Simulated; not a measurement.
# Ho2BeSi2, a composed functional: a self-consistent calculation at fixed positions

Program: an electronic-structure code (development build), plane waves with its own PAW datasets. The cell is a known structure type with other elements put in, then strained and with its atoms displaced. It was generated, and needn't be a real material.

## Input

Lengths are in Å, energies in eV and positions fractional. Keys for the starting density, mixing and convergence are left out.

```yaml
crystal:
  lattice:
    - [-0.062765, 0.090754, 3.852968]
    - [4.083128, -2.891721, 1.794883]
    - [4.080367, 2.793661, -1.928746]
  atoms:
    - { symbol: Ho, position: [0.546332, 0.66761, 0.748545] }
    - { symbol: Ho, position: [0.488344, 0.236855, 0.290076] }
    - { symbol: Be, position: [0.979525, 0.014442, 0.984316] }
    - { symbol: Si, position: [0.810594, 0.769198, 0.237755] }
    - { symbol: Si, position: [0.046255, 0.297502, 0.619866] }
kpoints:
  mp_grid: { grid: [6, 4, 4], shift: [0.5, 0.5, 0.5] }
magnetization:
  spin_polarized: false
scf:
  occupations: { method: fermi_dirac, width: 0.0609 }
  lower_state_search: "off"
hamiltonian:
  pseudopotentials: { kind: paw }
  xc: { exchange: b88, correlation: pbe }
basis:
  ecutwfc: 420
```

## Result

- Free energy: -24066.9536 eV per cell, -4813.3907 eV per atom (its zero depends on the PAW datasets)
- Energy extrapolated to zero smearing: -24066.6553 eV per cell
- Valence electrons: 52
- k-points at the start of the run: 48
- Spin: not polarised

Electrons near each atom are the smooth valence density's integral over a sphere (radii in Å: Ho 1.40, Be 1.31, Si 1.40). The spheres may overlap, only waves up to 11 Å⁻¹ are summed, and the values aren't ionic charges.

| Atom | Electrons |
|---|---|
| Ho 1 | 19.11 |
| Ho 2 | 19.30 |
| Be 3 | 1.91 |
| Si 4 | 3.59 |
| Si 5 | 3.59 |

Long-wave Fourier components of the smooth valence density, as its integral over the cell times exp(-iG·r), in electrons:

| h k l | d, Å | Re | Im |
|---|---|---|---|
| 0 1 0 | 4.761 | -6.21 | -2.27 |
| 0 0 1 | 4.662 | -4.83 | -0.14 |
| 0 1 1 | 4.079 | -25.0 | -4.46 |
| 1 0 -1 | 3.524 | 7.15 | 0.11 |
| 1 1 0 | 3.439 | -0.36 | -0.32 |
| 1 0 0 | 3.271 | -25.5 | 4.20 |
| 1 1 -1 | 3.137 | -26.9 | -8.41 |
| 0 1 -1 | 2.885 | 23.2 | 12.0 |
| 1 -1 -1 | 2.603 | 21.1 | -5.73 |
| 1 1 1 | 2.504 | 24.1 | 2.34 |
| 1 0 -2 | 2.503 | 21.4 | 2.92 |
| 0 2 1 | 2.481 | 11.6 | 5.73 |
| 1 2 0 | 2.470 | 19.5 | 10.6 |
| 0 1 2 | 2.439 | 10.5 | 0.27 |

This state isn't known to be the ground state.
